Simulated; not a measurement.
# Ni4In2, r2SCAN with spin-orbit coupling: a self-consistent calculation at fixed positions

Program: an electronic-structure code (development build), plane waves with its own PAW datasets. The cell is strained, with displaced atoms. It was generated, and needn't be a real material.

## Input

Lengths are in Å, energies in eV and positions fractional. Keys for the starting density, mixing and convergence are left out.

```yaml
crystal:
  lattice:
    - [2.114456, 3.900043, 0.028733]
    - [-2.1217, 3.904226, -0.06781]
    - [0.118535, -0.027701, 4.921906]
  atoms:
    - { symbol: Ni, position: [0.989239, 0.043732, 0.003524], spin: 2, spin_axis: [0.35321, -0.9003, -0.25435] }
    - { symbol: Ni, position: [0.979914, 0.997996, 0.506142], spin: 2, spin_axis: [0.35321, -0.9003, -0.25435] }
    - { symbol: In, position: [0.288399, 0.394213, 0.201676] }
    - { symbol: In, position: [0.668092, 0.617286, 0.721301] }
    - { symbol: Ni, position: [0.355505, 0.294743, 0.769222], spin: 2, spin_axis: [0.35321, -0.9003, -0.25435] }
    - { symbol: Ni, position: [0.683916, 0.678867, 0.192363], spin: 2, spin_axis: [0.35321, -0.9003, -0.25435] }
kpoints:
  mp_grid: { grid: [5, 5, 4], shift: [0.0, 0.5, 0.5] }
magnetization:
  noncollinear: true
  spin_orbit: true
scf:
  occupations: { method: methfessel_paxton, width: 0.1535 }
hamiltonian:
  pseudopotentials: { kind: paw_fr }
  xc: r2scan
basis:
  ecutwfc: 500
```

## Result

- Free energy: -34577.8660 eV per cell, -5762.9777 eV per atom (its zero depends on the PAW datasets)
- Energy extrapolated to zero smearing: -34577.8657 eV per cell
- Valence electrons: 98
- k-points at the start of the run: 100
- Spin: spinor wavefunctions
- Total spin moment of the cell: about (0.0, 0.0, 0.0) μB

Electrons near each atom are the smooth valence density's integral over a sphere (radii in Å: Ni 1.38, In 1.40). The spheres may overlap, only waves up to 11 Å⁻¹ are summed, and the values aren't ionic charges. The spin moments are the program's own, under a smooth weight round each atom that overlaps its neighbours', so an atom can show some of a neighbour's spin and they needn't add up to the total.

| Atom | Electrons | Spin moment (x, y, z), μB |
|---|---|---|
| Ni 1 | 17.79 | 0.00, -0.01, 0.00 |
| Ni 2 | 17.65 | 0.01, -0.02, -0.01 |
| In 3 | 12.06 | 0.00, 0.00, 0.00 |
| In 4 | 11.89 | 0.00, 0.00, 0.00 |
| Ni 5 | 18.04 | 0.00, -0.01, 0.00 |
| Ni 6 | 17.96 | 0.00, -0.01, 0.00 |

Long-wave Fourier components of the smooth valence density, as the integral over the cell of the density times exp(-iG·r), in electrons:

| h k l | d, Å | Re | Im |
|---|---|---|---|
| 0 0 1 | 4.918 | 8.91 | 1.50 |
| 1 1 0 | 3.902 | 5.28 | -0.84 |
| 0 1 0 | 3.723 | 5.08 | -4.27 |
| 1 0 0 | 3.718 | 7.99 | 3.91 |
| 1 1 -1 | 3.072 | 1.95 | -5.62 |
| 1 1 1 | 3.041 | -11.9 | -1.71 |
| 0 1 -1 | 3.037 | -19.0 | -5.66 |
| 1 0 1 | 3.019 | 6.09 | -6.03 |
| 1 0 -1 | 2.916 | -11.6 | 3.86 |
| 0 1 1 | 2.904 | 11.1 | -1.19 |
| 0 0 2 | 2.459 | -7.53 | -12.4 |
| 1 2 0 | 2.218 | 52.3 | -2.06 |
| 2 1 0 | 2.215 | 55.0 | 0.23 |
| 1 -1 0 | 2.116 | 51.3 | 2.02 |

This state isn't known to be the ground state.
